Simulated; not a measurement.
# TlP3Zn4, r2SCAN: a self-consistent calculation at fixed positions

Program: an electronic-structure code (development build), plane waves with its own PAW datasets. The cell is a known structure type with other elements put in, then strained and with its atoms displaced. It was generated, and needn't be a real material.

## Input

Lengths are in Å, energies in eV and positions fractional. Keys for the starting density, mixing and convergence are left out.

```yaml
crystal:
  lattice:
    - [3.92855, 0.038211, 0.007615]
    - [0.038211, 3.892977, 0.018164]
    - [0.01926, 0.04594, 9.950522]
  atoms:
    - { symbol: Tl, position: [0.994135, 0.001695, 0.495547] }
    - { symbol: P, position: [0.504633, 0.502788, 0.276961] }
    - { symbol: P, position: [0.500585, 0.488819, 0.719094] }
    - { symbol: P, position: [0.00521, 0.004489, 0.003408] }
    - { symbol: Zn, position: [0.993218, 0.492409, 0.149031] }
    - { symbol: Zn, position: [0.501096, 0.004834, 0.151533] }
    - { symbol: Zn, position: [0.007598, 0.505285, 0.845472] }
    - { symbol: Zn, position: [0.497386, 0.99762, 0.846801] }
kpoints:
  mp_grid: { grid: [5, 5, 2], shift: [0.5, 0.0, 0.5] }
magnetization:
  spin_polarized: false
scf:
  occupations: { method: methfessel_paxton, width: 0.0318 }
  lower_state_search: "off"
hamiltonian:
  pseudopotentials: { kind: paw }
  xc: r2scan
basis:
  ecutwfc: 500
```

## Result

- Free energy: -27039.9296 eV per cell, -3379.9912 eV per atom (its zero depends on the PAW datasets)
- Energy extrapolated to zero smearing: -27039.9296 eV per cell
- Valence electrons: 76
- k-points at the start of the run: 25
- Spin: not polarised

Electrons near each atom are the smooth valence density's integral over a sphere (radii in Å: Tl 1.40, P 1.39, Zn 1.40). The spheres may overlap, only waves up to 11 Å⁻¹ are summed, and the values aren't ionic charges.

| Atom | Electrons |
|---|---|
| Tl 1 | 11.11 |
| P 2 | 4.71 |
| P 3 | 4.69 |
| P 4 | 4.92 |
| Zn 5 | 11.61 |
| Zn 6 | 11.62 |
| Zn 7 | 11.55 |
| Zn 8 | 11.56 |

Long-wave Fourier components of the smooth valence density, as its integral over the cell times exp(-iG·r), in electrons:

| h k l | d, Å | Re | Im |
|---|---|---|---|
| 0 0 1 | 9.950 | 17.4 | -0.16 |
| 0 0 2 | 4.975 | -6.95 | -0.07 |
| 1 0 0 | 3.928 | 5.71 | 0.18 |
| 0 1 0 | 3.892 | 5.73 | -0.61 |
| 1 0 1 | 3.658 | -3.74 | -0.61 |
| 1 0 -1 | 3.649 | -5.61 | -0.33 |
| 0 1 1 | 3.636 | -5.50 | -0.53 |
| 0 1 -1 | 3.614 | -4.03 | 0.25 |
| 0 0 3 | 3.317 | -37.3 | -1.85 |
| 1 0 2 | 3.088 | 13.7 | 0.46 |
| 0 1 2 | 3.079 | 11.5 | 0.55 |
| 1 0 -2 | 3.077 | 11.9 | -0.06 |
| 0 1 -2 | 3.052 | 13.4 | -0.50 |
| 1 1 0 | 2.792 | -21.3 | 0.07 |

This state isn't known to be the ground state.
